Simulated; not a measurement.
# LuSi2Hf2Ge4, PBE: a self-consistent calculation at fixed positions

Program: an electronic-structure code (development build), plane waves with its own PAW datasets. The cell is a stack of two films. It was generated, and needn't be a real material.

## Input

Lengths are in Å, energies in eV and positions fractional. Keys for the starting density, mixing and convergence are left out.

```yaml
crystal:
  lattice:
    - [3.734803, -0.064585, 0.026501]
    - [0.067464, -3.914599, 0.006311]
    - [0.080761, -0.018412, 11.882998]
  atoms:
    - { symbol: Lu, position: [0.541495, 0.532541, 0.240969] }
    - { symbol: Si, position: [0.071546, 0.90589, 0.146652] }
    - { symbol: Si, position: [0.585221, 0.977942, 0.060446] }
    - { symbol: Hf, position: [0.579922, 0.057196, 0.415764] }
    - { symbol: Hf, position: [0.114491, 0.996971, 0.683935] }
    - { symbol: Ge, position: [0.546228, 0.982501, 0.874641] }
    - { symbol: Ge, position: [0.124039, 0.493891, 0.851561] }
    - { symbol: Ge, position: [0.571668, 0.472657, 0.639767] }
    - { symbol: Ge, position: [0.022761, 0.410812, 0.463525] }
kpoints:
  mp_grid: { grid: [5, 5, 2], shift: [0.5, 0.0, 0.0] }
magnetization:
  spin_polarized: false
scf:
  occupations: { method: fermi_dirac, width: 0.0103 }
  lower_state_search: "off"
hamiltonian:
  pseudopotentials: { kind: paw }
  xc: pbe
basis:
  ecutwfc: 420
```

## Result

- Free energy: -64623.9828 eV per cell, -7180.4425 eV per atom (its zero depends on the PAW datasets)
- Energy extrapolated to zero smearing: -64623.9823 eV per cell
- Valence electrons: 141
- k-points at the start of the run: 26
- Spin: not polarised

Electrons near each atom are the smooth valence density's integral over a sphere (radii in Å: Lu 1.40, Si 1.40, Hf 1.40, Ge 1.40). The spheres may overlap, only waves up to 11 Å⁻¹ are summed, and the values aren't ionic charges.

| Atom | Electrons |
|---|---|
| Lu 1 | 23.20 |
| Si 2 | 3.83 |
| Si 3 | 3.89 |
| Hf 4 | 24.28 |
| Hf 5 | 24.05 |
| Ge 6 | 13.20 |
| Ge 7 | 13.01 |
| Ge 8 | 13.13 |
| Ge 9 | 13.41 |

Long-wave Fourier components of the smooth valence density, as its integral over the cell times exp(-iG·r), in electrons:

| h k l | d, Å | Re | Im |
|---|---|---|---|
| 0 0 1 | 11.882 | -29.1 | 9.69 |
| 0 0 2 | 5.941 | -19.8 | 13.4 |
| 0 0 3 | 3.961 | -2.03 | -0.05 |
| 0 1 0 | 3.913 | 2.84 | -8.38 |
| 1 0 0 | 3.733 | -22.7 | 0.27 |
| 0 1 1 | 3.720 | -4.97 | 32.8 |
| 0 1 -1 | 3.713 | -6.11 | -4.17 |
| 1 0 1 | 3.575 | 21.4 | 22.4 |
| 1 0 -1 | 3.547 | -20.2 | -34.4 |
| 0 1 2 | 3.272 | 18.5 | -3.80 |
| 0 1 -2 | 3.264 | 4.00 | -19.5 |
| 1 0 2 | 3.181 | 0.40 | -3.37 |
| 1 0 -2 | 3.141 | 14.6 | 19.8 |
| 0 0 4 | 2.970 | -15.4 | 41.2 |

This state isn't known to be the ground state.
